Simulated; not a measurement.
# Ag3Ca3As3, a composed functional: a self-consistent calculation at fixed positions

Program: an electronic-structure code (development build), plane waves with its own PAW datasets. The cell matches entry 7209305 of the Crystallography Open Database, at 1.025 times its volume per atom.

## Input

Lengths are in Å, energies in eV and positions fractional. Keys for the starting density, mixing and convergence are left out.

```yaml
crystal:
  lattice:
    - [7.263627, 0.0, 0.0]
    - [-3.631814, 6.290489, 0.0]
    - [0.0, 0.0, 4.305343]
  atoms:
    - { symbol: Ag, position: [0.2492, 0.0, 0.0] }
    - { symbol: Ag, position: [0.7508, 0.7508, 0.0] }
    - { symbol: Ag, position: [0.0, 0.2492, 0.0] }
    - { symbol: Ca, position: [0.5854, 0.0, 0.5] }
    - { symbol: Ca, position: [0.4146, 0.4146, 0.5] }
    - { symbol: Ca, position: [0.0, 0.5854, 0.5] }
    - { symbol: As, position: [0.3333, 0.6667, 0.0] }
    - { symbol: As, position: [0.6667, 0.3333, 0.0] }
    - { symbol: As, position: [0.0, 0.0, 0.5] }
kpoints:
  mp_grid: { grid: [3, 3, 4], shift: [0.0, 0.0, 0.5] }
magnetization:
  spin_polarized: false
scf:
  occupations: { method: fermi_dirac }
  lower_state_search: "off"
hamiltonian:
  pseudopotentials: { kind: paw }
  xc: { exchange: pbe, correlation: lyp }
basis:
  ecutwfc: 420
```

## Result

- Free energy: -42791.4849 eV per cell, -4754.6094 eV per atom (its zero depends on the PAW datasets)
- Energy extrapolated to zero smearing: -42791.4840 eV per cell
- Valence electrons: 132
- k-points at the start of the run: 8
- Spin: not polarised

Electrons near each atom are the smooth valence density's integral over a sphere (radii in Å: Ag 1.40, Ca 1.40, As 1.40). The spheres may overlap, only waves up to 11 Å⁻¹ are summed, and the values aren't ionic charges.

| Atom | Electrons |
|---|---|
| Ag 1 | 18.07 |
| Ag 2 | 18.07 |
| Ag 3 | 18.07 |
| Ca 4 | 8.47 |
| Ca 5 | 8.48 |
| Ca 6 | 8.47 |
| As 7 | 14.16 |
| As 8 | 14.16 |
| As 9 | 14.11 |

Long-wave Fourier components of the smooth valence density, as its integral over the cell times exp(-iG·r), in electrons:

| h k l | d, Å | Re | Im |
|---|---|---|---|
| 0 1 0 | 6.290 | 11.2 | 0.00 |
| 1 0 0 | 6.290 | 11.2 | 0.00 |
| 1 -1 0 | 6.290 | 11.2 | 0.00 |
| 0 0 1 | 4.305 | 36.9 | 0.00 |
| 1 1 0 | 3.632 | 11.9 | -16.0 |
| 1 -2 0 | 3.632 | 11.9 | -16.0 |
| 2 -1 0 | 3.632 | 11.9 | 16.0 |
| 0 1 1 | 3.553 | -3.62 | 0.00 |
| 0 1 -1 | 3.553 | -3.62 | 0.00 |
| 1 0 1 | 3.553 | -3.62 | 0.00 |
| 1 0 -1 | 3.553 | -3.62 | 0.00 |
| 1 -1 1 | 3.553 | -3.63 | 0.00 |
| 1 -1 -1 | 3.553 | -3.63 | 0.00 |
| 0 2 0 | 3.145 | -1.81 | 0.00 |

This state isn't known to be the ground state.
